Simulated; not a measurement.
# DyGa2, a composed functional: a self-consistent calculation at fixed positions

Program: an electronic-structure code (development build), plane waves with its own PAW datasets. The cell is a known structure type with other elements put in, at an estimated volume. It was generated, and needn't be a real material.

## Input

Lengths are in Å, energies in eV and positions fractional. Keys for the starting density, mixing and convergence are left out.

```yaml
crystal:
  lattice:
    - [1.92339, 3.331407, 0.0]
    - [-1.92339, 3.331407, 0.0]
    - [0.0, 0.0, 4.492591]
  atoms:
    - { symbol: Dy, position: [0.0, 0.0, 0.0] }
    - { symbol: Ga, position: [0.3333, 0.3334, 0.5] }
    - { symbol: Ga, position: [0.6666, 0.6667, 0.5] }
kpoints:
  mp_grid: { grid: [5, 5, 4], shift: [0.0, 0.0, 0.5] }
magnetization:
  spin_polarized: false
scf:
  occupations: { method: cold, width: 0.0103 }
  lower_state_search: "off"
hamiltonian:
  pseudopotentials: { kind: paw }
  xc:
    exchange: { pbe: { weight: 1.0, kappa: 0.462, mu: 0.2528 } }
    correlation: pbesol
basis:
  ecutwfc: 420
```

## Result

- Free energy: -18224.9496 eV per cell, -6074.9832 eV per atom (its zero depends on the PAW datasets)
- Energy extrapolated to zero smearing: -18224.9493 eV per cell
- Valence electrons: 46
- k-points at the start of the run: 18
- Spin: not polarised

Electrons near each atom are the smooth valence density's integral over a sphere (radii in Å: Dy 1.40, Ga 1.40). The spheres may overlap, only waves up to 11 Å⁻¹ are summed, and the values aren't ionic charges.

| Atom | Electrons |
|---|---|
| Dy 1 | 17.99 |
| Ga 2 | 12.71 |
| Ga 3 | 12.71 |

Long-wave Fourier components of the smooth valence density, as its integral over the cell times exp(-iG·r), in electrons:

| h k l | d, Å | Re | Im |
|---|---|---|---|
| 0 0 1 | 4.493 | -5.92 | 0.00 |
| 0 1 0 | 3.331 | 3.90 | 0.00 |
| 1 0 0 | 3.331 | 3.90 | 0.00 |
| 1 1 0 | 3.331 | 3.91 | 0.00 |
| 0 1 1 | 2.676 | 20.2 | 0.00 |
| 0 1 -1 | 2.676 | 20.2 | 0.00 |
| 1 0 1 | 2.676 | 20.2 | 0.00 |
| 1 0 -1 | 2.676 | 20.2 | 0.00 |
| 1 1 1 | 2.676 | 20.1 | 0.00 |
| 1 1 -1 | 2.676 | 20.1 | 0.00 |
| 0 0 2 | 2.246 | 24.9 | 0.00 |
| 1 -1 0 | 1.923 | 21.6 | 0.01 |
| 1 2 0 | 1.923 | 21.6 | 0.00 |
| 2 1 0 | 1.923 | 21.6 | 0.00 |

A later search on this cell and these settings reached a state 4.5 meV per atom lower, so the state above isn't the ground state.
